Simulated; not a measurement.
# Te4V3, PBE +U: a self-consistent calculation at fixed positions

Program: an electronic-structure code (development build), plane waves with its own PAW datasets. The cell is a slab in vacuum. It was generated, and needn't be a real material.

## Input

Lengths are in Å, energies in eV and positions fractional. Keys for the starting density, mixing and convergence are left out.

```yaml
crystal:
  lattice:
    - [6.624096, 0.0, 0.0]
    - [3.196269, -6.534775, 0.0]
    - [0.0, 0.0, 11.83439]
  atoms:
    - { symbol: Te, position: [0.57414, 0.153631, 0.096662] }
    - { symbol: Te, position: [0.454588, 0.784334, 0.023615] }
    - { symbol: V, position: [0.99403, 0.969227, 0.053515] }
    - { symbol: Te, position: [0.105872, 0.123993, 0.248282] }
    - { symbol: Te, position: [0.014634, 0.638615, 0.167455] }
    - { symbol: V, position: [0.747289, 0.438079, 0.134093] }
    - { symbol: V, position: [0.35853, 0.357303, 0.291925] }
kpoints:
  mp_grid: { grid: [3, 3, 1], shift: [0.5, 0.0, 0.0] }
magnetization:
  spin_polarized: false
scf:
  occupations: { method: fermi_dirac }
  lower_state_search: "off"
hamiltonian:
  pseudopotentials: { kind: paw }
  xc: pbe
  hubbard:
    projectors: all-electron-ortho-atomic
    sites: [{ species: V, l: d, u_eff: 1.54 }]
basis:
  ecutwfc: 420
```

## Result

- Free energy: -36646.4580 eV per cell, -5235.2083 eV per atom (its zero depends on the PAW datasets)
- Energy extrapolated to zero smearing: -36646.3068 eV per cell
- Valence electrons: 103
- k-points at the start of the run: 5
- Spin: not polarised

Electrons near each atom are the smooth valence density's integral over a sphere (radii in Å: Te 1.40, V 1.40). The spheres may overlap, only waves up to 11 Å⁻¹ are summed, and the values aren't ionic charges.

| Atom | Electrons |
|---|---|
| Te 1 | 14.15 |
| Te 2 | 14.10 |
| V 3 | 11.90 |
| Te 4 | 14.08 |
| Te 5 | 14.14 |
| V 6 | 11.76 |
| V 7 | 11.69 |

Eigenvalues of the Hubbard occupation matrices (for one spin):

- V 3 3d: 0.16 0.17 0.37 0.55 0.68
- V 6 3d: 0.11 0.15 0.41 0.46 0.76
- V 7 3d: 0.06 0.17 0.20 0.65 0.82

Long-wave Fourier components of the smooth valence density, as the integral over the cell of the density times exp(-iG·r), in electrons:

| h k l | d, Å | Re | Im |
|---|---|---|---|
| 0 0 1 | 11.834 | 52.6 | -65.3 |
| 0 1 0 | 6.535 | 5.38 | -8.05 |
| 1 0 0 | 5.950 | 3.08 | -4.39 |
| 0 0 2 | 5.917 | -5.23 | -41.7 |
| 1 1 0 | 5.866 | 5.99 | 0.57 |
| 0 1 1 | 5.721 | -5.73 | 14.2 |
| 0 1 -1 | 5.721 | 25.8 | 6.50 |
| 1 0 1 | 5.316 | -9.99 | 0.00 |
| 1 0 -1 | 5.316 | 2.39 | 20.4 |
| 1 1 1 | 5.256 | 14.6 | -2.78 |
| 1 1 -1 | 5.256 | 3.73 | -5.26 |
| 0 1 2 | 4.386 | 17.8 | 19.9 |
| 0 1 -2 | 4.386 | 11.4 | 21.4 |
| 1 0 2 | 4.196 | 0.24 | 6.11 |

This state isn't known to be the ground state.
